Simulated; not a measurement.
# MoKCs2F6, PBE: a self-consistent calculation at fixed positions

Program: an electronic-structure code (development build), plane waves with its own PAW datasets. The cell is a known structure type with other elements put in, at an estimated volume. It was generated, and needn't be a real material.

## Input

Lengths are in Å, energies in eV and positions fractional. Keys for the starting density, mixing and convergence are left out.

```yaml
crystal:
  lattice:
    - [0.0, 4.545335, 4.545335]
    - [4.545335, 0.0, 4.545335]
    - [4.545335, 4.545335, 0.0]
  atoms:
    - { symbol: Mo, position: [0.0, 0.0, 0.0] }
    - { symbol: K, position: [0.5, 0.5, 0.5] }
    - { symbol: Cs, position: [0.25, 0.25, 0.25] }
    - { symbol: Cs, position: [0.75, 0.75, 0.75] }
    - { symbol: F, position: [0.773, 0.227, 0.227] }
    - { symbol: F, position: [0.227, 0.773, 0.227] }
    - { symbol: F, position: [0.227, 0.773, 0.773] }
    - { symbol: F, position: [0.773, 0.227, 0.773] }
    - { symbol: F, position: [0.227, 0.227, 0.773] }
    - { symbol: F, position: [0.773, 0.773, 0.227] }
kpoints:
  mp_grid: { grid: [4, 4, 4], shift: [0.0, 0.0, 0.0] }
magnetization:
  spin_polarized: false
scf:
  occupations: { method: fermi_dirac, width: 0.0305 }
  lower_state_search: "off"
hamiltonian:
  pseudopotentials: { kind: paw }
  xc: pbe
basis:
  ecutwfc: 420
```

## Result

- Free energy: -22693.6989 eV per cell, -2269.3699 eV per atom (its zero depends on the PAW datasets)
- Energy extrapolated to zero smearing: -22693.6463 eV per cell
- Valence electrons: 83
- k-points at the start of the run: 8
- Spin: not polarised

Electrons near each atom are the smooth valence density's integral over a sphere (radii in Å: Mo 1.40, K 1.40, Cs 1.40, F 0.96). The spheres may overlap, only waves up to 11 Å⁻¹ are summed, and the values aren't ionic charges.

| Atom | Electrons |
|---|---|
| Mo 1 | 12.77 |
| K 2 | 7.95 |
| Cs 3 | 6.70 |
| Cs 4 | 6.70 |
| F 5 | 6.71 |
| F 6 | 6.71 |
| F 7 | 6.71 |
| F 8 | 6.71 |
| F 9 | 6.71 |
| F 10 | 6.71 |

Long-wave Fourier components of the smooth valence density, as its integral over the cell times exp(-iG·r), in electrons:

| h k l | d, Å | Re | Im |
|---|---|---|---|
| 0 0 1 | 5.248 | 9.58 | 0.00 |
| 0 1 0 | 5.248 | 9.58 | 0.00 |
| 1 0 0 | 5.248 | 9.58 | 0.00 |
| 1 1 1 | 5.248 | 9.58 | 0.00 |
| 0 1 1 | 4.545 | 19.7 | 0.00 |
| 1 0 1 | 4.545 | 19.7 | 0.00 |
| 1 1 0 | 4.545 | 19.7 | 0.00 |
| 0 1 -1 | 3.214 | 9.90 | 0.00 |
| 1 0 -1 | 3.214 | 9.90 | 0.00 |
| 1 1 2 | 3.214 | 9.90 | 0.00 |
| 1 2 1 | 3.214 | 9.90 | 0.00 |
| 1 -1 0 | 3.214 | 9.90 | 0.00 |
| 2 1 1 | 3.214 | 9.90 | 0.00 |
| 0 1 2 | 2.741 | 0.92 | 0.00 |

This state isn't known to be the ground state.
